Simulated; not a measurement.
# P4Si2Mg2, a composed functional: a self-consistent calculation at fixed positions

Program: an electronic-structure code (development build), plane waves with its own PAW datasets. The cell matches entry 1568223 of the Crystallography Open Database, at 1.017 times its volume per atom.

## Input

Lengths are in Å, energies in eV and positions fractional. Keys for the starting density, mixing and convergence are left out.

```yaml
crystal:
  lattice:
    - [0.0, 5.748263, 0.0]
    - [5.748263, 0.0, 0.0]
    - [2.874132, 2.874132, -5.065785]
  atoms:
    - { symbol: P, position: [0.6679, 0.125, 0.25] }
    - { symbol: P, position: [0.875, 0.9179, 0.75] }
    - { symbol: P, position: [0.0821, 0.625, 0.25] }
    - { symbol: P, position: [0.375, 0.3321, 0.75] }
    - { symbol: Si, position: [0.0, 0.0, 0.0] }
    - { symbol: Si, position: [0.75, 0.25, 0.5] }
    - { symbol: Mg, position: [0.25, 0.75, 0.5] }
    - { symbol: Mg, position: [0.5, 0.5, 0.0] }
kpoints:
  mp_grid: { grid: [4, 4, 4], shift: [0.0, 0.0, 0.5] }
magnetization:
  spin_polarized: false
scf:
  occupations: { method: fermi_dirac, width: 0.0512 }
  lower_state_search: "off"
hamiltonian:
  pseudopotentials: { kind: paw }
  xc:
    exchange: { pbe: { weight: 1.0, kappa: 0.811, mu: 0.1881 } }
    correlation: pbesol
basis:
  ecutwfc: 420
```

## Result

- Free energy: -8122.4359 eV per cell, -1015.3045 eV per atom (its zero depends on the PAW datasets)
- Energy extrapolated to zero smearing: -8122.4359 eV per cell
- Valence electrons: 48
- k-points at the start of the run: 11
- Spin: not polarised

Electrons near each atom are the smooth valence density's integral over a sphere (radii in Å: P 1.39, Si 1.40, Mg 1.40). The spheres may overlap, only waves up to 11 Å⁻¹ are summed, and the values aren't ionic charges.

| Atom | Electrons |
|---|---|
| P 1 | 4.75 |
| P 2 | 4.75 |
| P 3 | 4.75 |
| P 4 | 4.75 |
| Si 5 | 3.69 |
| Si 6 | 3.69 |
| Mg 7 | 9.04 |
| Mg 8 | 9.04 |

Long-wave Fourier components of the smooth valence density, as its integral over the cell times exp(-iG·r), in electrons:

| h k l | d, Å | Re | Im |
|---|---|---|---|
| 1 0 1 | 5.000 | -4.72 | 4.72 |
| 0 1 0 | 5.000 | -4.72 | 4.72 |
| 0 1 1 | 5.000 | -4.72 | -4.72 |
| 1 0 0 | 5.000 | -4.72 | -4.72 |
| 1 1 2 | 3.170 | 16.9 | -8.05 |
| 1 -1 1 | 3.170 | 16.9 | 8.05 |
| 1 -1 -1 | 3.170 | 16.9 | -8.05 |
| 1 1 0 | 3.170 | 16.9 | 8.05 |
| 0 1 2 | 2.912 | -6.81 | 6.81 |
| 0 1 -1 | 2.912 | -6.81 | -6.81 |
| 1 0 2 | 2.912 | -6.81 | -6.81 |
| 1 0 -1 | 2.912 | -6.81 | 6.81 |
| 0 2 1 | 2.874 | 9.52 | 0.00 |
| 2 0 1 | 2.874 | 9.52 | 0.00 |

This state isn't known to be the ground state.
